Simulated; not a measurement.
# KSmS2, LDA: a self-consistent calculation at fixed positions

Program: an electronic-structure code (development build), plane waves with its own PAW datasets. The cell matches entry 2020010 of the Crystallography Open Database, at 1.018 times its volume per atom.

## Input

Lengths are in Å, energies in eV and positions fractional. Keys for the starting density, mixing and convergence are left out.

```yaml
crystal:
  lattice:
    - [2.071119, 3.587281, 0.0]
    - [-2.071119, 3.587281, 0.0]
    - [0.0, -2.391521, 7.340014]
  atoms:
    - { symbol: K, position: [0.0, 0.0, 0.0] }
    - { symbol: Sm, position: [0.5, 0.5, 0.5] }
    - { symbol: S, position: [0.2352, 0.2352, 0.7056] }
    - { symbol: S, position: [0.7648, 0.7648, 0.2944] }
kpoints:
  mp_grid: { grid: [5, 5, 3], shift: [0.0, 0.0, 0.0] }
magnetization:
  spin_polarized: false
scf:
  occupations: { method: gaussian, width: 0.0226 }
  lower_state_search: "off"
hamiltonian:
  pseudopotentials: { kind: paw }
  xc: lda
basis:
  ecutwfc: 420
```

## Result

- Free energy: -11286.2741 eV per cell, -2821.5685 eV per atom (its zero depends on the PAW datasets)
- Energy extrapolated to zero smearing: -11286.2611 eV per cell
- Valence electrons: 37
- k-points at the start of the run: 24
- Spin: not polarised

Electrons near each atom are the smooth valence density's integral over a sphere (radii in Å: K 1.40, Sm 1.40, S 1.32). The spheres may overlap, only waves up to 11 Å⁻¹ are summed, and the values aren't ionic charges.

| Atom | Electrons |
|---|---|
| K 1 | 7.85 |
| Sm 2 | 13.66 |
| S 3 | 5.30 |
| S 4 | 5.30 |

Long-wave Fourier components of the smooth valence density, as its integral over the cell times exp(-iG·r), in electrons:

| h k l | d, Å | Re | Im |
|---|---|---|---|
| 0 0 1 | 7.340 | -9.09 | 0.00 |
| 0 0 2 | 3.670 | 10.1 | 0.00 |
| 1 1 -1 | 3.541 | -3.52 | 0.00 |
| 0 1 0 | 3.541 | -3.52 | 0.00 |
| 1 0 0 | 3.541 | -3.52 | 0.00 |
| 1 1 0 | 3.411 | 8.90 | 0.00 |
| 0 1 -1 | 3.411 | 8.90 | 0.00 |
| 1 0 -1 | 3.411 | 8.90 | 0.00 |
| 0 1 1 | 3.006 | 18.7 | 0.00 |
| 1 0 1 | 3.006 | 18.7 | 0.00 |
| 1 1 -2 | 3.006 | 18.7 | 0.00 |
| 0 1 -2 | 2.781 | -1.26 | 0.00 |
| 1 0 -2 | 2.781 | -1.26 | 0.00 |
| 1 1 1 | 2.781 | -1.26 | 0.00 |

This state isn't known to be the ground state.
